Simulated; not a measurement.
# Sn2H8, a composed functional: a self-consistent calculation at fixed positions

Program: an electronic-structure code (development build), plane waves with its own PAW datasets. The cell is strained, with displaced atoms. It was generated, and needn't be a real material.

## Input

Lengths are in Å, energies in eV and positions fractional. Keys for the starting density, mixing and convergence are left out.

```yaml
crystal:
  lattice:
    - [0.002627, 4.549642, 0.002237]
    - [4.402321, -2.272258, 0.007429]
    - [-0.165432, 2.270976, -7.628952]
  atoms:
    - { symbol: Sn, position: [0.916565, 0.76635, 0.733314] }
    - { symbol: Sn, position: [0.073772, 0.243429, 0.258136] }
    - { symbol: H, position: [0.947058, 0.430768, 0.814503] }
    - { symbol: H, position: [0.326669, 0.048809, 0.706448] }
    - { symbol: H, position: [0.023311, 0.528758, 0.196271] }
    - { symbol: H, position: [0.674664, 0.953251, 0.310846] }
    - { symbol: H, position: [0.765106, 0.662882, 0.576235] }
    - { symbol: H, position: [0.644254, 0.841501, 0.926036] }
    - { symbol: H, position: [0.267663, 0.366205, 0.405161] }
    - { symbol: H, position: [0.336056, 0.124231, 0.070532] }
kpoints:
  mp_grid: { grid: [3, 3, 1], shift: [0, 0, 0] }
magnetization:
  spin_polarized: false
scf:
  occupations: { method: fermi_dirac }
hamiltonian:
  pseudopotentials: { kind: paw }
  xc:
    exchange: hjs_pbesol
    correlation: pbesol
    exx: { coeff: 0.309, omega: 0.194 }
basis:
  ecutwfc: 420
```

## Result

The hybrid ran on the mesh above. Its free energy and density were then corrected to a 5×4×3 mesh, by adding the change that a PBEsol run showed between the two meshes.

- Free energy: -12082.3044 eV per cell, -1208.2304 eV per atom (its zero depends on the PAW datasets)
- Valence electrons: 36
- k-points at the start of the run: 5
- Spin: not polarised

Electrons near each atom are the smooth valence density's integral over a sphere (radii in Å: Sn 1.40, H 0.66). The spheres may overlap, only waves up to 11 Å⁻¹ are summed, and the values aren't ionic charges.

| Atom | Electrons |
|---|---|
| Sn 1 | 12.59 |
| Sn 2 | 12.68 |
| H 3 | 0.57 |
| H 4 | 0.64 |
| H 5 | 0.66 |
| H 6 | 0.66 |
| H 7 | 0.76 |
| H 8 | 0.61 |
| H 9 | 0.74 |
| H 10 | 0.60 |

Long-wave Fourier components of the smooth valence density, as its integral over the cell times exp(-iG·r), in electrons:

| h k l | d, Å | Re | Im |
|---|---|---|---|
| 0 0 1 | 7.630 | -1.72 | -0.12 |
| 0 1 0 | 4.402 | 1.53 | -0.08 |
| 1 0 0 | 3.920 | 17.2 | 0.60 |
| 1 -1 1 | 3.915 | 15.7 | 1.27 |
| 1 0 1 | 3.897 | -11.0 | -0.75 |
| 1 -1 0 | 3.896 | 10.3 | 0.65 |
| 0 1 -1 | 3.853 | 20.2 | -1.36 |
| 0 0 2 | 3.815 | -19.9 | -0.67 |
| 0 1 1 | 3.775 | -19.0 | 0.09 |
| 1 0 -1 | 3.184 | 7.26 | -0.03 |
| 1 -1 2 | 3.179 | -11.9 | -1.32 |
| 1 -1 -1 | 3.148 | -17.1 | -0.56 |
| 1 0 2 | 3.147 | -15.2 | -1.24 |
| 0 1 -2 | 2.918 | -3.67 | 0.74 |

This state isn't known to be the ground state.
